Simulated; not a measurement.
# Ni2Mn6N2Tl2Br2, PBE: a self-consistent calculation at fixed positions

Program: an electronic-structure code (development build), plane waves with its own PAW datasets. The cell is a stack of two films. It was generated, and needn't be a real material.

## Input

Lengths are in Å, energies in eV and positions fractional. Keys for the starting density, mixing and convergence are left out.

```yaml
crystal:
  lattice:
    - [3.94228, 0.003627, 0.029957]
    - [0.003627, 3.909712, -0.025367]
    - [0.122529, -0.103752, 16.237875]
  atoms:
    - { symbol: Ni, position: [0.64874, 0.192961, 0.072607] }
    - { symbol: Ni, position: [0.723039, 0.173018, 0.294443] }
    - { symbol: Mn, position: [0.217132, 0.153186, 0.169649] }
    - { symbol: Mn, position: [0.150178, 0.132433, 0.407567] }
    - { symbol: Mn, position: [0.272089, 0.647775, 0.055382] }
    - { symbol: Mn, position: [0.287837, 0.716059, 0.280571] }
    - { symbol: Mn, position: [0.673432, 0.677207, 0.161049] }
    - { symbol: Mn, position: [0.689887, 0.688609, 0.415509] }
    - { symbol: "N", position: [0.228464, 0.64726, 0.168421] }
    - { symbol: "N", position: [0.237476, 0.677999, 0.407224] }
    - { symbol: Tl, position: [0.169015, 0.440581, 0.550718] }
    - { symbol: Tl, position: [0.352887, 0.51262, 0.785573] }
    - { symbol: Br, position: [0.738467, 0.07188, 0.682838] }
    - { symbol: Br, position: [0.743364, 0.915776, 0.924443] }
kpoints:
  mp_grid: { grid: [5, 5, 2], shift: [0.5, 0.0, 0.5] }
magnetization:
  spin_polarized: false
scf:
  occupations: { method: fermi_dirac }
  lower_state_search: "off"
hamiltonian:
  pseudopotentials: { kind: paw }
  xc: pbe
basis:
  ecutwfc: 420
```

## Result

- Free energy: -64292.0651 eV per cell, -4592.2904 eV per atom (its zero depends on the PAW datasets)
- Energy extrapolated to zero smearing: -64291.6999 eV per cell
- Valence electrons: 176
- k-points at the start of the run: 25
- Spin: not polarised

Electrons near each atom are the smooth valence density's integral over a sphere (radii in Å: Ni 1.38, Mn 1.40, N 1.02, Tl 1.40, Br 1.40). The spheres may overlap, only waves up to 11 Å⁻¹ are summed, and the values aren't ionic charges.

| Atom | Electrons |
|---|---|
| Ni 1 | 17.74 |
| Ni 2 | 17.42 |
| Mn 3 | 15.03 |
| Mn 4 | 14.98 |
| Mn 5 | 14.75 |
| Mn 6 | 14.96 |
| Mn 7 | 15.29 |
| Mn 8 | 14.85 |
| N 9 | 5.31 |
| N 10 | 5.07 |
| Tl 11 | 11.26 |
| Tl 12 | 11.19 |
| Br 13 | 6.08 |
| Br 14 | 6.02 |

Long-wave Fourier components of the smooth valence density, as its integral over the cell times exp(-iG·r), in electrons:

| h k l | d, Å | Re | Im |
|---|---|---|---|
| 0 0 1 | 16.235 | 4.36 | -66.9 |
| 0 0 2 | 8.118 | -9.80 | -8.84 |
| 0 0 3 | 5.412 | -4.72 | -32.4 |
| 0 0 4 | 4.059 | -12.1 | -10.0 |
| 1 0 0 | 3.942 | -17.2 | -9.89 |
| 0 1 0 | 3.909 | -5.54 | 1.07 |
| 1 0 1 | 3.844 | -15.9 | 11.4 |
| 1 0 -1 | 3.817 | -18.6 | -0.66 |
| 0 1 -1 | 3.812 | -0.55 | 11.5 |
| 0 1 1 | 3.790 | 4.19 | -9.96 |
| 1 0 2 | 3.567 | 3.28 | 6.31 |
| 0 1 -2 | 3.540 | 3.25 | -6.39 |
| 1 0 -2 | 3.525 | 11.2 | -6.45 |
| 0 1 2 | 3.505 | -12.3 | 7.30 |

This state isn't known to be the ground state.
